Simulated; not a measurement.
# ClIrO3, r2SCAN: a self-consistent calculation at fixed positions

Program: an electronic-structure code (development build), plane waves with its own PAW datasets. The cell is a known structure type with other elements put in, at an estimated volume. It was generated, and needn't be a real material.

## Input

Lengths are in Å, energies in eV and positions fractional. Keys for the starting density, mixing and convergence are left out.

```yaml
crystal:
  lattice:
    - [3.851564, 0.0, 0.0]
    - [0.0, 3.851564, 0.0]
    - [0.0, 0.0, 3.851564]
  atoms:
    - { symbol: Cl, position: [0.0, 0.0, 0.0] }
    - { symbol: Ir, position: [0.5, 0.5, 0.5] }
    - { symbol: O, position: [0.0, 0.5, 0.5] }
    - { symbol: O, position: [0.5, 0.0, 0.5] }
    - { symbol: O, position: [0.5, 0.5, 0.0] }
kpoints:
  mp_grid: { grid: [5, 5, 5], shift: [0.5, 0.5, 0.5] }
magnetization:
  spin_polarized: false
scf:
  occupations: { method: cold, width: 0.0583 }
  lower_state_search: "off"
hamiltonian:
  pseudopotentials: { kind: paw }
  xc: r2scan
basis:
  ecutwfc: 500
```

## Result

- Free energy: -14730.3499 eV per cell, -2946.0700 eV per atom (its zero depends on the PAW datasets)
- Energy extrapolated to zero smearing: -14730.3500 eV per cell
- Valence electrons: 42
- k-points at the start of the run: 10
- Spin: not polarised

Electrons near each atom are the smooth valence density's integral over a sphere (radii in Å: Cl 1.28, Ir 1.40, O 0.95). The spheres may overlap, only waves up to 11 Å⁻¹ are summed, and the values aren't ionic charges.

| Atom | Electrons |
|---|---|
| Cl 1 | 6.03 |
| Ir 2 | 16.70 |
| O 3 | 5.67 |
| O 4 | 5.67 |
| O 5 | 5.67 |

Long-wave Fourier components of the smooth valence density, as its integral over the cell times exp(-iG·r), in electrons:

| h k l | d, Å | Re | Im |
|---|---|---|---|
| 0 0 1 | 3.852 | -12.1 | 0.00 |
| 0 1 0 | 3.852 | -12.1 | 0.00 |
| 1 0 0 | 3.852 | -12.1 | 0.00 |
| 0 1 1 | 2.724 | 7.58 | 0.00 |
| 0 1 -1 | 2.724 | 7.58 | 0.00 |
| 1 0 1 | 2.724 | 7.58 | 0.00 |
| 1 0 -1 | 2.724 | 7.58 | 0.00 |
| 1 1 0 | 2.724 | 7.58 | 0.00 |
| 1 -1 0 | 2.724 | 7.58 | 0.00 |
| 1 1 1 | 2.224 | 5.29 | 0.00 |
| 1 1 -1 | 2.224 | 5.29 | 0.00 |
| 1 -1 1 | 2.224 | 5.29 | 0.00 |
| 1 -1 -1 | 2.224 | 5.29 | 0.00 |
| 0 0 2 | 1.926 | 15.0 | 0.00 |

This state isn't known to be the ground state.
